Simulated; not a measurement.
# Mg2CaBi2, r2SCAN: a self-consistent calculation at fixed positions

Program: an electronic-structure code (development build), plane waves with its own PAW datasets. The cell is a crystal's, with a point defect. It was generated, and needn't be a real material.

## Input

Lengths are in Å, energies in eV and positions fractional. Keys for the starting density, mixing and convergence are left out.

```yaml
crystal:
  lattice:
    - [2.339859, 3.955677, 0.000806]
    - [-2.275007, 3.918235, 0.021842]
    - [-0.034156, 0.021231, 7.749794]
  atoms:
    - { symbol: Mg, position: [0.311763, 0.330419, 0.669468] }
    - { symbol: Ca, position: [0.544393, 0.703932, 0.37889] }
    - { symbol: Bi, position: [0.302374, 0.332415, 0.273277] }
    - { symbol: Bi, position: [0.663207, 0.66498, 0.782716] }
    - { symbol: Mg, position: [0.961859, 0.01303, 0.037014] }
kpoints:
  mp_grid: { grid: [5, 5, 3], shift: [0.5, 0.5, 0.0] }
magnetization:
  spin_polarized: false
scf:
  occupations: { method: fermi_dirac, width: 0.0131 }
  lower_state_search: "off"
hamiltonian:
  pseudopotentials: { kind: paw }
  xc: r2scan
basis:
  ecutwfc: 500
```

## Result

- Free energy: -30497.5218 eV per cell, -6099.5044 eV per atom (its zero depends on the PAW datasets)
- Energy extrapolated to zero smearing: -30497.5218 eV per cell
- Valence electrons: 60
- k-points at the start of the run: 38
- Spin: not polarised

Electrons near each atom are the smooth valence density's integral over a sphere (radii in Å: Mg 1.40, Ca 1.40, Bi 1.40). The spheres may overlap, only waves up to 11 Å⁻¹ are summed, and the values aren't ionic charges.

| Atom | Electrons |
|---|---|
| Mg 1 | 8.96 |
| Ca 2 | 8.76 |
| Bi 3 | 13.25 |
| Bi 4 | 13.10 |
| Mg 5 | 8.61 |

Long-wave Fourier components of the smooth valence density, as the integral over the cell of the density times exp(-iG·r), in electrons:

| h k l | d, Å | Re | Im |
|---|---|---|---|
| 0 0 1 | 7.750 | -1.16 | -0.32 |
| 1 0 0 | 4.010 | -10.7 | -4.52 |
| 0 1 0 | 3.953 | -8.24 | -1.07 |
| 1 1 0 | 3.937 | -8.72 | -0.80 |
| 0 0 2 | 3.875 | -15.9 | 3.56 |
| 1 0 -1 | 3.568 | 21.4 | 8.52 |
| 1 0 1 | 3.554 | 3.41 | 5.04 |
| 0 1 1 | 3.536 | 3.96 | -2.74 |
| 1 1 1 | 3.518 | 15.2 | -3.97 |
| 0 1 -1 | 3.506 | 16.1 | 4.82 |
| 1 1 -1 | 3.502 | 3.75 | 4.27 |
| 1 0 -2 | 2.793 | 19.2 | 13.9 |
| 0 1 2 | 2.782 | 3.46 | -1.04 |
| 1 0 2 | 2.780 | 6.06 | -2.23 |

This state isn't known to be the ground state.
